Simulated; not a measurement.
# O2Si3N4, r2SCAN: a self-consistent calculation at fixed positions

Program: an electronic-structure code (development build), plane waves with its own PAW datasets. The cell is a crystal's, with a point defect. It was generated, and needn't be a real material.

## Input

Lengths are in Å, energies in eV and positions fractional. Keys for the starting density, mixing and convergence are left out.

```yaml
crystal:
  lattice:
    - [4.470794, 2.764279, 0.006462]
    - [4.477339, -2.774851, -0.018319]
    - [0.006481, -0.021881, -4.890831]
  atoms:
    - { symbol: O, position: [0.245826, 0.773632, 0.734338] }
    - { symbol: O, position: [0.799845, 0.233328, 0.332423] }
    - { symbol: Si, position: [0.331602, 0.059636, 0.730508] }
    - { symbol: Si, position: [0.655122, 0.042855, 0.168276] }
    - { symbol: Si, position: [0.960023, 0.735936, 0.651373] }
    - { symbol: "N", position: [0.3363, 0.114391, 0.385948] }
    - { symbol: "N", position: [0.659968, 0.938222, 0.866987] }
    - { symbol: "N", position: [0.880374, 0.643997, 0.397841] }
    - { symbol: "N", position: [0.070267, 0.390748, 0.919621] }
kpoints:
  mp_grid: { grid: [4, 4, 4], shift: [0.5, 0.5, 0.5] }
magnetization:
  spin_polarized: false
scf:
  occupations: { method: fermi_dirac }
  lower_state_search: "off"
hamiltonian:
  pseudopotentials: { kind: paw }
  xc: r2scan
total_charge: 2
basis:
  ecutwfc: 500
```

## Result

- Free energy: -4592.6620 eV per cell, -510.2958 eV per atom (its zero depends on the PAW datasets)
- Energy extrapolated to zero smearing: -4592.5548 eV per cell
- Valence electrons: 42
- k-points at the start of the run: 32
- Spin: not polarised

Electrons near each atom are the smooth valence density's integral over a sphere (radii in Å: O 0.95, Si 1.40, N 1.02). The spheres may overlap, only waves up to 11 Å⁻¹ are summed, and the values aren't ionic charges.

| Atom | Electrons |
|---|---|
| O 1 | 5.75 |
| O 2 | 5.38 |
| Si 3 | 5.16 |
| Si 4 | 4.98 |
| Si 5 | 5.86 |
| N 6 | 4.62 |
| N 7 | 5.35 |
| N 8 | 4.77 |
| N 9 | 4.31 |

Long-wave Fourier components of the smooth valence density, as its integral over the cell times exp(-iG·r), in electrons:

| h k l | d, Å | Re | Im |
|---|---|---|---|
| 0 0 1 | 4.891 | -3.70 | 2.68 |
| 0 1 0 | 4.715 | 6.33 | 0.51 |
| 1 0 0 | 4.705 | 3.86 | 1.38 |
| 1 1 0 | 4.474 | -7.84 | 1.51 |
| 0 1 1 | 3.410 | -9.42 | 0.75 |
| 1 0 -1 | 3.401 | -9.01 | 0.46 |
| 1 0 1 | 3.380 | 7.08 | -0.70 |
| 0 1 -1 | 3.379 | 9.18 | -1.58 |
| 1 1 1 | 3.305 | -3.29 | 1.79 |
| 1 1 -1 | 3.297 | -1.05 | 1.25 |
| 1 -1 0 | 2.769 | -9.47 | -0.26 |
| 1 2 0 | 2.629 | -3.14 | 1.71 |
| 2 1 0 | 2.624 | -3.98 | -1.46 |
| 0 0 2 | 2.445 | -4.05 | 11.9 |

This state isn't known to be the ground state.
